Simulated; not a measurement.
# K4Ag2S8Nb2, PBE: a self-consistent calculation at fixed positions

Program: an electronic-structure code (development build), plane waves with its own PAW datasets. The cell is a slab in vacuum. It was generated, and needn't be a real material.

## Input

Lengths are in Å, energies in eV and positions fractional. Keys for the starting density, mixing and convergence are left out.

```yaml
crystal:
  lattice:
    - [10.922212, 0.0, 0.0]
    - [3.023173, 11.818438, 0.0]
    - [0.0, 0.0, 14.416991]
  atoms:
    - { symbol: K, position: [0.324437, 0.123184, 0.04703] }
    - { symbol: K, position: [0.463306, 0.425995, 0.149163] }
    - { symbol: K, position: [0.083743, 0.929914, 0.201333] }
    - { symbol: K, position: [0.929808, 0.629144, 0.109206] }
    - { symbol: Ag, position: [0.596536, 0.80307, 0.219589] }
    - { symbol: Ag, position: [0.800465, 0.260543, 0.02803] }
    - { symbol: S, position: [0.032996, 0.146748, 0.043753] }
    - { symbol: S, position: [0.626581, 0.151766, 0.052164] }
    - { symbol: S, position: [0.805412, 0.411096, 0.163886] }
    - { symbol: S, position: [0.15009, 0.397692, 0.12637] }
    - { symbol: S, position: [0.394393, 0.918521, 0.201706] }
    - { symbol: S, position: [0.768481, 0.913022, 0.19572] }
    - { symbol: S, position: [0.599075, 0.648515, 0.090649] }
    - { symbol: S, position: [0.261567, 0.658555, 0.127471] }
    - { symbol: Nb, position: [0.402662, 0.777093, 0.095552] }
    - { symbol: Nb, position: [0.002039, 0.273906, 0.1544] }
kpoints:
  mp_grid: { grid: [2, 2, 1], shift: [0.5, 0.0, 0.0] }
magnetization:
  spin_polarized: false
scf:
  occupations: { method: fermi_dirac }
  lower_state_search: "off"
hamiltonian:
  pseudopotentials: { kind: paw }
  xc: pbe
basis:
  ecutwfc: 420
```

## Result

- Free energy: -37657.9976 eV per cell, -2353.6248 eV per atom (its zero depends on the PAW datasets)
- Energy extrapolated to zero smearing: -37657.7463 eV per cell
- Valence electrons: 148
- k-points at the start of the run: 2
- Spin: not polarised

Electrons near each atom are the smooth valence density's integral over a sphere (radii in Å: K 1.40, Ag 1.40, S 1.32, Nb 1.40). The spheres may overlap, only waves up to 11 Å⁻¹ are summed, and the values aren't ionic charges.

| Atom | Electrons |
|---|---|
| K 1 | 7.80 |
| K 2 | 7.78 |
| K 3 | 7.79 |
| K 4 | 7.78 |
| Ag 5 | 18.06 |
| Ag 6 | 17.93 |
| S 7 | 5.44 |
| S 8 | 5.00 |
| S 9 | 5.23 |
| S 10 | 5.17 |
| S 11 | 5.44 |
| S 12 | 5.00 |
| S 13 | 5.28 |
| S 14 | 5.22 |
| Nb 15 | 11.35 |
| Nb 16 | 11.35 |

Long-wave Fourier components of the smooth valence density, as its integral over the cell times exp(-iG·r), in electrons:

| h k l | d, Å | Re | Im |
|---|---|---|---|
| 0 0 1 | 14.417 | 92.9 | -93.2 |
| 0 1 0 | 11.818 | 6.15 | -1.55 |
| 1 0 0 | 10.582 | -6.38 | 14.5 |
| 0 1 1 | 9.140 | 15.2 | -21.7 |
| 0 1 -1 | 9.140 | -17.9 | -12.7 |
| 1 1 0 | 9.081 | 3.98 | -40.7 |
| 1 0 1 | 8.530 | 6.49 | 16.0 |
| 1 0 -1 | 8.530 | -5.19 | 1.00 |
| 1 1 1 | 7.684 | -14.4 | -17.5 |
| 1 1 -1 | 7.684 | 37.7 | -31.4 |
| 0 0 2 | 7.208 | -0.78 | -90.4 |
| 1 -1 0 | 7.062 | -16.5 | 30.6 |
| 1 -1 1 | 6.342 | 5.19 | 14.9 |
| 1 -1 -1 | 6.342 | -43.0 | 12.6 |

This state isn't known to be the ground state.
